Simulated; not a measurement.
# Cd2Br4, r2SCAN: a self-consistent calculation at fixed positions

Program: an electronic-structure code (development build), plane waves with its own PAW datasets. The cell is strained, with displaced atoms. It was generated, and needn't be a real material.

## Input

Lengths are in Å, energies in eV and positions fractional. Keys for the starting density, mixing and convergence are left out.

```yaml
crystal:
  lattice:
    - [5.839488, 3.30198, 0.089762]
    - [-2.003495, 3.400705, -0.016804]
    - [2.030445, 1.11856, 6.406221]
  atoms:
    - { symbol: Cd, position: [0.995407, 0.011538, 0.99023] }
    - { symbol: Cd, position: [0.529881, 0.495276, 0.997518] }
    - { symbol: Br, position: [0.255626, 0.518246, 0.73347] }
    - { symbol: Br, position: [0.732359, 0.015194, 0.761677] }
    - { symbol: Br, position: [0.24035, 0.00471, 0.268846] }
    - { symbol: Br, position: [0.743199, 0.508384, 0.265059] }
kpoints:
  mp_grid: { grid: [3, 5, 3], shift: [0.0, 0.5, 0.0] }
magnetization:
  spin_polarized: false
scf:
  occupations: { method: fermi_dirac }
  lower_state_search: "off"
hamiltonian:
  pseudopotentials: { kind: paw }
  xc: r2scan
basis:
  ecutwfc: 500
```

## Result

- Free energy: -27713.7690 eV per cell, -4618.9615 eV per atom (its zero depends on the PAW datasets)
- Energy extrapolated to zero smearing: -27713.7690 eV per cell
- Valence electrons: 68
- k-points at the start of the run: 23
- Spin: not polarised

Electrons near each atom are the smooth valence density's integral over a sphere (radii in Å: Cd 1.40, Br 1.40). The spheres may overlap, only waves up to 11 Å⁻¹ are summed, and the values aren't ionic charges.

| Atom | Electrons |
|---|---|
| Cd 1 | 18.53 |
| Cd 2 | 18.61 |
| Br 3 | 6.08 |
| Br 4 | 6.17 |
| Br 5 | 6.06 |
| Br 6 | 6.10 |

Long-wave Fourier components of the smooth valence density, as its integral over the cell times exp(-iG·r), in electrons:

| h k l | d, Å | Re | Im |
|---|---|---|---|
| 0 0 1 | 6.375 | 34.4 | 1.32 |
| 1 0 0 | 6.277 | -0.42 | 3.71 |
| 1 0 1 | 5.559 | 0.18 | 4.76 |
| 0 1 0 | 3.946 | -0.02 | -1.41 |
| 1 0 -1 | 3.846 | 0.21 | 4.11 |
| 0 1 -1 | 3.368 | 0.38 | -2.19 |
| 1 -1 0 | 3.362 | 27.9 | -1.70 |
| 1 0 2 | 3.360 | -0.60 | 4.38 |
| 0 1 1 | 3.343 | 0.54 | -0.87 |
| 1 1 0 | 3.320 | 28.8 | -2.90 |
| 2 0 1 | 3.317 | 28.1 | -3.28 |
| 1 -1 1 | 3.248 | 14.6 | -1.50 |
| 1 1 1 | 3.189 | 15.0 | -0.78 |
| 0 0 2 | 3.187 | 15.3 | 3.32 |

This state isn't known to be the ground state.
